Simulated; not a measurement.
# N4Sc4Ga2P2, PBE: a self-consistent calculation at fixed positions

Program: an electronic-structure code (development build), plane waves with its own PAW datasets. The cell is a stack of two films. It was generated, and needn't be a real material.

## Input

Lengths are in Å, energies in eV and positions fractional. Keys for the starting density, mixing and convergence are left out.

```yaml
crystal:
  lattice:
    - [3.399053, 0.007863, 0.009841]
    - [1.706336, 2.92702, -0.002668]
    - [0.047195, -0.042021, 16.081435]
  atoms:
    - { symbol: "N", position: [0.258033, 0.441279, 0.109773] }
    - { symbol: "N", position: [0.599785, 0.770823, 0.254444] }
    - { symbol: "N", position: [0.92883, 0.11106, 0.401577] }
    - { symbol: "N", position: [0.264377, 0.440006, 0.547427] }
    - { symbol: Sc, position: [0.601489, 0.765369, 0.035998] }
    - { symbol: Sc, position: [0.935625, 0.099859, 0.181177] }
    - { symbol: Sc, position: [0.270788, 0.437682, 0.327521] }
    - { symbol: Sc, position: [0.599243, 0.765082, 0.472189] }
    - { symbol: Ga, position: [0.676711, 0.118592, 0.664641] }
    - { symbol: Ga, position: [0.000155, 0.445162, 0.86169] }
    - { symbol: P, position: [0.002046, 0.450312, 0.714603] }
    - { symbol: P, position: [0.348345, 0.768869, 0.909397] }
kpoints:
  mp_grid: { grid: [6, 6, 2], shift: [0.0, 0.0, 0.5] }
magnetization:
  spin_polarized: false
scf:
  occupations: { method: fermi_dirac }
  lower_state_search: "off"
hamiltonian:
  pseudopotentials: { kind: paw }
  xc: pbe
basis:
  ecutwfc: 420
```

## Result

- Free energy: -19165.2058 eV per cell, -1597.1005 eV per atom (its zero depends on the PAW datasets)
- Energy extrapolated to zero smearing: -19165.1408 eV per cell
- Valence electrons: 100
- k-points at the start of the run: 36
- Spin: not polarised

Electrons near each atom are the smooth valence density's integral over a sphere (radii in Å: N 1.02, Sc 1.40, Ga 1.40, P 1.39). The spheres may overlap, only waves up to 11 Å⁻¹ are summed, and the values aren't ionic charges.

| Atom | Electrons |
|---|---|
| N 1 | 4.85 |
| N 2 | 4.86 |
| N 3 | 4.87 |
| N 4 | 4.64 |
| Sc 5 | 9.98 |
| Sc 6 | 9.93 |
| Sc 7 | 9.89 |
| Sc 8 | 9.81 |
| Ga 9 | 12.82 |
| Ga 10 | 13.07 |
| P 11 | 5.25 |
| P 12 | 5.57 |

Long-wave Fourier components of the smooth valence density, as its integral over the cell times exp(-iG·r), in electrons:

| h k l | d, Å | Re | Im |
|---|---|---|---|
| 0 0 1 | 16.081 | -1.04 | -4.93 |
| 0 0 2 | 8.040 | -2.03 | 0.49 |
| 0 0 3 | 5.360 | -0.53 | 0.04 |
| 0 0 4 | 4.020 | -10.2 | 5.82 |
| 0 0 5 | 3.216 | -12.5 | -17.0 |
| 1 1 0 | 2.944 | -11.1 | 2.18 |
| 1 0 0 | 2.933 | 0.38 | 6.81 |
| 0 1 0 | 2.923 | -6.09 | -2.72 |
| 1 1 1 | 2.897 | -8.15 | -17.0 |
| 1 1 -1 | 2.895 | -1.04 | -3.55 |
| 1 0 1 | 2.889 | 0.94 | 0.96 |
| 1 0 -1 | 2.881 | 13.1 | -5.14 |
| 0 1 -1 | 2.879 | -10.9 | 7.08 |
| 0 1 1 | 2.873 | 0.73 | 1.39 |

This state isn't known to be the ground state.
